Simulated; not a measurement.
# Pd2S2, r2SCAN with spin-orbit coupling: a self-consistent calculation at fixed positions

Program: an electronic-structure code (development build), plane waves with its own PAW datasets. The cell is a known structure type with other elements put in, at an estimated volume. It was generated, and needn't be a real material.

## Input

Lengths are in Å, energies in eV and positions fractional. Keys for the starting density, mixing and convergence are left out.

```yaml
crystal:
  lattice:
    - [3.459042, 0.0, 0.0]
    - [0.0, 6.918084, 0.0]
    - [0.0, 0.0, 5.995673]
  atoms:
    - { symbol: Pd, position: [0.0, 0.0, 0.0], spin: 1, spin_axis: [0.0, 0.0, 1.0] }
    - { symbol: Pd, position: [0.0, 0.5, 0.0], spin: -1, spin_axis: [0.0, 0.0, 1.0] }
    - { symbol: S, position: [0.5, 0.25, 0.5] }
    - { symbol: S, position: [0.5, 0.75, 0.5] }
kpoints:
  mp_grid: { grid: [5, 3, 3], shift: [0.5, 0.0, 0.5] }
magnetization:
  noncollinear: true
  spin_orbit: true
scf:
  occupations: { method: cold, width: 0.0202 }
hamiltonian:
  pseudopotentials: { kind: paw_fr }
  xc: r2scan
basis:
  ecutwfc: 500
```

## Result

- Free energy: -15758.6971 eV per cell, -3939.6743 eV per atom (its zero depends on the PAW datasets)
- Energy extrapolated to zero smearing: -15758.6966 eV per cell
- Valence electrons: 48
- k-points at the start of the run: 12
- Spin: spinor wavefunctions
- Total spin moment of the cell: about (0.0, 0.0, 0.0) μB

Electrons near each atom are the smooth valence density's integral over a sphere (radii in Å: Pd 1.40, S 1.32). The spheres may overlap, only waves up to 11 Å⁻¹ are summed, and the values aren't ionic charges. The spin moments are the program's own, under a smooth weight round each atom that overlaps its neighbours', so an atom can show some of a neighbour's spin and they needn't add up to the total.

| Atom | Electrons | Spin moment (x, y, z), μB |
|---|---|---|
| Pd 1 | 16.74 | 0.00, 0.00, 0.38 |
| Pd 2 | 16.74 | 0.00, 0.00, -0.38 |
| S 3 | 4.71 | 0.00, 0.00, 0.00 |
| S 4 | 4.71 | 0.00, 0.00, 0.00 |

Long-wave Fourier components of the smooth valence density, as the integral over the cell of the density times exp(-iG·r), in electrons:

| h k l | d, Å | Re | Im |
|---|---|---|---|
| 0 0 1 | 5.996 | 22.1 | 0.00 |
| 0 2 0 | 3.459 | 19.4 | 0.00 |
| 1 0 0 | 3.459 | 19.3 | 0.00 |
| 0 0 2 | 2.998 | 28.1 | 0.00 |
| 0 2 1 | 2.996 | 28.2 | 0.00 |
| 0 2 -1 | 2.996 | 28.2 | 0.00 |
| 1 0 1 | 2.996 | 28.2 | 0.00 |
| 1 0 -1 | 2.996 | 28.2 | 0.00 |
| 1 2 0 | 2.446 | 22.6 | 0.00 |
| 1 -2 0 | 2.446 | 22.6 | 0.00 |
| 0 2 2 | 2.265 | 15.6 | 0.00 |
| 0 2 -2 | 2.265 | 15.6 | 0.00 |
| 1 0 2 | 2.265 | 15.6 | 0.00 |
| 1 0 -2 | 2.265 | 15.6 | 0.00 |

A later search on this cell and these settings reached a lower state, so the state above isn't the ground state.
